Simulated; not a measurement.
# K2OsBr6, PBE: a self-consistent calculation at fixed positions

Program: an electronic-structure code (development build), plane waves with its own PAW datasets. The cell is strained, with displaced atoms. It was generated, and needn't be a real material.

## Input

Lengths are in Å, energies in eV and positions fractional. Keys for the starting density, mixing and convergence are left out.

```yaml
crystal:
  lattice:
    - [-0.340108, 5.197303, 5.152709]
    - [5.11078, -0.341698, 5.1543]
    - [4.901744, 4.989858, -0.132662]
  atoms:
    - { symbol: K, position: [0.238262, 0.269218, 0.225954] }
    - { symbol: K, position: [0.773482, 0.754014, 0.72523] }
    - { symbol: Os, position: [0.965523, 0.016319, 0.987478], spin: 2.0 }
    - { symbol: Br, position: [0.783287, 0.225353, 0.230797] }
    - { symbol: Br, position: [0.244868, 0.764695, 0.251476] }
    - { symbol: Br, position: [0.253524, 0.728804, 0.741787] }
    - { symbol: Br, position: [0.778785, 0.25462, 0.746038] }
    - { symbol: Br, position: [0.258872, 0.242599, 0.752291] }
    - { symbol: Br, position: [0.7355, 0.777116, 0.256298] }
kpoints:
  mp_grid: { grid: [3, 3, 3], shift: [0.5, 0.5, 0.5] }
magnetization:
  spin_polarized: true
scf:
  occupations: { method: fermi_dirac }
hamiltonian:
  pseudopotentials: { kind: paw }
  xc: pbe
basis:
  ecutwfc: 420
```

## Result

- Free energy: -31165.9331 eV per cell, -3462.8815 eV per atom (its zero depends on the PAW datasets)
- Energy extrapolated to zero smearing: -31165.8580 eV per cell
- Valence electrons: 76
- k-points at the start of the run: 14
- Spin: collinear
- Total spin moment of the cell: about 2.0 μB

Electrons near each atom are the smooth valence density's integral over a sphere (radii in Å: K 1.40, Os 1.40, Br 1.40). The spheres may overlap, only waves up to 11 Å⁻¹ are summed, and the values aren't ionic charges. The spin moments are the program's own, from other spheres that don't overlap.

| Atom | Electrons | Spin moment, μB |
|---|---|---|
| K 1 | 7.79 | 0.00 |
| K 2 | 7.79 | 0.00 |
| Os 3 | 14.73 | 1.01 |
| Br 4 | 6.21 | 0.06 |
| Br 5 | 6.02 | 0.03 |
| Br 6 | 6.02 | 0.07 |
| Br 7 | 6.25 | 0.10 |
| Br 8 | 6.03 | 0.03 |
| Br 9 | 6.11 | 0.06 |

Long-wave Fourier components of the smooth valence density, as its integral over the cell times exp(-iG·r), in electrons:

| h k l | d, Å | Re | Im |
|---|---|---|---|
| 1 0 0 | 6.232 | 16.5 | 2.37 |
| 0 1 0 | 6.232 | 14.7 | -1.29 |
| 0 0 1 | 5.909 | 13.5 | 1.08 |
| 1 1 1 | 5.711 | 12.9 | 2.19 |
| 1 0 1 | 5.241 | 9.00 | 2.43 |
| 1 1 0 | 5.217 | 9.13 | 2.41 |
| 0 1 1 | 5.154 | 9.39 | -5.29 |
| 1 -1 0 | 3.885 | 14.4 | 6.83 |
| 0 1 -1 | 3.750 | 14.2 | -3.37 |
| 1 0 -1 | 3.717 | 14.4 | -0.13 |
| 2 1 1 | 3.647 | 13.6 | 6.29 |
| 1 2 1 | 3.617 | 14.6 | -1.74 |
| 1 1 2 | 3.495 | 13.7 | 3.73 |
| 1 -1 1 | 3.268 | 11.4 | 4.13 |

This state isn't known to be the ground state.
